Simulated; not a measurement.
# Li2PbSiS4, r2SCAN: a self-consistent calculation at fixed positions

Program: an electronic-structure code (development build), plane waves with its own PAW datasets. The cell is strained, with displaced atoms. It was generated, and needn't be a real material.

## Input

Lengths are in Å, energies in eV and positions fractional. Keys for the starting density, mixing and convergence are left out.

```yaml
crystal:
  lattice:
    - [-3.232954, 3.180322, 3.832866]
    - [3.335059, -3.157632, 3.899224]
    - [3.219547, 3.144224, -3.813907]
  atoms:
    - { symbol: Li, position: [0.735539, 0.253623, 0.494002] }
    - { symbol: Li, position: [0.244698, 0.739545, 0.489418] }
    - { symbol: Pb, position: [0.495572, 0.507061, 0.999721] }
    - { symbol: Si, position: [0.993424, 0.991833, 0.001855] }
    - { symbol: S, position: [0.35506, 0.347595, 0.3805] }
    - { symbol: S, position: [0.672655, 0.032505, 0.022505] }
    - { symbol: S, position: [0.958499, 0.958405, 0.603556] }
    - { symbol: S, position: [0.025695, 0.65629, 0.989253] }
kpoints:
  mp_grid: { grid: [4, 4, 4], shift: [0.0, 0.5, 0.5] }
magnetization:
  spin_polarized: false
scf:
  occupations: { method: fermi_dirac }
  lower_state_search: "off"
hamiltonian:
  pseudopotentials: { kind: paw }
  xc: r2scan
basis:
  ecutwfc: 500
```

## Result

- Free energy: -16601.8451 eV per cell, -2075.2306 eV per atom (its zero depends on the PAW datasets)
- Energy extrapolated to zero smearing: -16601.8451 eV per cell
- Valence electrons: 48
- k-points at the start of the run: 32
- Spin: not polarised

Electrons near each atom are the smooth valence density's integral over a sphere (radii in Å: Li 1.40, Pb 1.40, Si 1.40, S 1.32). The spheres may overlap, only waves up to 11 Å⁻¹ are summed, and the values aren't ionic charges.

| Atom | Electrons |
|---|---|
| Li 1 | 2.93 |
| Li 2 | 2.75 |
| Pb 3 | 11.77 |
| Si 4 | 4.26 |
| S 5 | 5.45 |
| S 6 | 5.56 |
| S 7 | 5.42 |
| S 8 | 5.54 |

Long-wave Fourier components of the smooth valence density, as its integral over the cell times exp(-iG·r), in electrons:

| h k l | d, Å | Re | Im |
|---|---|---|---|
| 0 1 0 | 5.064 | -4.77 | 0.89 |
| 1 0 -1 | 4.935 | -4.62 | -0.39 |
| 1 0 0 | 4.909 | -4.43 | 0.67 |
| 0 1 -1 | 4.880 | -4.19 | 1.61 |
| 1 -1 0 | 4.560 | 10.8 | 0.49 |
| 0 0 1 | 4.541 | 9.75 | -0.88 |
| 1 1 -1 | 3.865 | 0.72 | -0.01 |
| 1 -1 -1 | 3.276 | 4.00 | 0.83 |
| 1 -1 1 | 3.162 | 4.81 | 1.04 |
| 1 1 0 | 2.977 | 11.7 | 9.15 |
| 0 2 -1 | 2.969 | 11.3 | -8.49 |
| 2 0 -1 | 2.929 | 10.8 | -7.15 |
| 1 1 -2 | 2.911 | 11.4 | 7.87 |
| 1 -2 0 | 2.746 | -6.99 | 4.22 |

This state isn't known to be the ground state.
